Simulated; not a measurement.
# Cl4F12, a composed functional: a self-consistent calculation at fixed positions

Program: an electronic-structure code (development build), plane waves with its own PAW datasets. The cell is a slab in vacuum. It was generated, and needn't be a real material.

## Input

Lengths are in Å, energies in eV and positions fractional. Keys for the starting density, mixing and convergence are left out.

```yaml
crystal:
  lattice:
    - [4.714875, 0.0, 0.0]
    - [0.108735, 10.978761, 0.0]
    - [0.0, 0.0, 21.79049508]
  atoms:
    - { symbol: Cl, position: [0.387496, 0.471608, 0.59707306] }
    - { symbol: Cl, position: [0.876041, 0.418324, 0.44857854] }
    - { symbol: Cl, position: [0.131199, 0.813319, 0.48706316] }
    - { symbol: Cl, position: [0.622769, 0.081614, 0.5558782] }
    - { symbol: F, position: [0.070409, 0.050323, 0.39810619] }
    - { symbol: F, position: [0.588528, 0.49217, 0.42097269] }
    - { symbol: F, position: [0.431831, 0.72303, 0.51611465] }
    - { symbol: F, position: [0.904056, 0.177233, 0.53468851] }
    - { symbol: F, position: [0.344744, 0.22658, 0.44061906] }
    - { symbol: F, position: [0.865268, 0.672439, 0.60992167] }
    - { symbol: F, position: [0.128323, 0.704964, 0.4224548] }
    - { symbol: F, position: [0.640886, 0.854759, 0.39007833] }
    - { symbol: F, position: [0.693717, 0.993997, 0.49511771] }
    - { symbol: F, position: [0.131891, 0.878763, 0.55813522] }
    - { symbol: F, position: [0.884461, 0.513499, 0.51256632] }
    - { symbol: F, position: [0.413703, 0.381428, 0.54723692] }
kpoints:
  mp_grid: { grid: [4, 2, 1], shift: [0.5, 0.5, 0.0] }
magnetization:
  spin_polarized: false
scf:
  occupations: { method: fermi_dirac }
  lower_state_search: "off"
hamiltonian:
  pseudopotentials: { kind: paw }
  xc: { exchange: r2scan, correlation: pbe }
efield:
  axis: 3
  dipole_correction: true
  amplitude: -0.125
basis:
  ecutwfc: 500
```

## Result

- Free energy: -14013.6449 eV per cell, -875.8528 eV per atom (its zero depends on the PAW datasets)
- Energy extrapolated to zero smearing: -14013.3170 eV per cell
- Valence electrons: 112
- k-points at the start of the run: 4
- Spin: not polarised

Electrons near each atom are the smooth valence density's integral over a sphere (radii in Å: Cl 1.28, F 0.96). The spheres may overlap, only waves up to 11 Å⁻¹ are summed, and the values aren't ionic charges.

| Atom | Electrons |
|---|---|
| Cl 1 | 7.09 |
| Cl 2 | 6.33 |
| Cl 3 | 6.40 |
| Cl 4 | 6.41 |
| F 5 | 6.36 |
| F 6 | 6.62 |
| F 7 | 6.55 |
| F 8 | 6.60 |
| F 9 | 6.46 |
| F 10 | 6.46 |
| F 11 | 6.61 |
| F 12 | 6.39 |
| F 13 | 6.62 |
| F 14 | 6.70 |
| F 15 | 6.58 |
| F 16 | 6.93 |

Long-wave Fourier components of the smooth valence density, as its integral over the cell times exp(-iG·r), in electrons:

| h k l | d, Å | Re | Im |
|---|---|---|---|
| 0 0 1 | 21.791 | -101 | -2.73 |
| 0 1 0 | 10.979 | -2.23 | 9.15 |
| 0 0 2 | 10.895 | 73.2 | 4.00 |
| 0 1 1 | 9.805 | 1.94 | -12.3 |
| 0 1 -1 | 9.805 | 1.70 | -1.89 |
| 0 1 2 | 7.734 | -1.06 | 8.75 |
| 0 1 -2 | 7.734 | -0.37 | -4.58 |
| 0 0 3 | 7.263 | -37.8 | -2.78 |
| 0 1 3 | 6.058 | -0.11 | 0.16 |
| 0 1 -3 | 6.058 | -1.54 | 5.97 |
| 0 2 0 | 5.489 | 4.76 | 2.82 |
| 0 0 4 | 5.448 | 6.63 | -1.16 |
| 0 2 1 | 5.323 | -1.61 | -3.08 |
| 0 2 -1 | 5.323 | -6.48 | -2.68 |

This state isn't known to be the ground state.
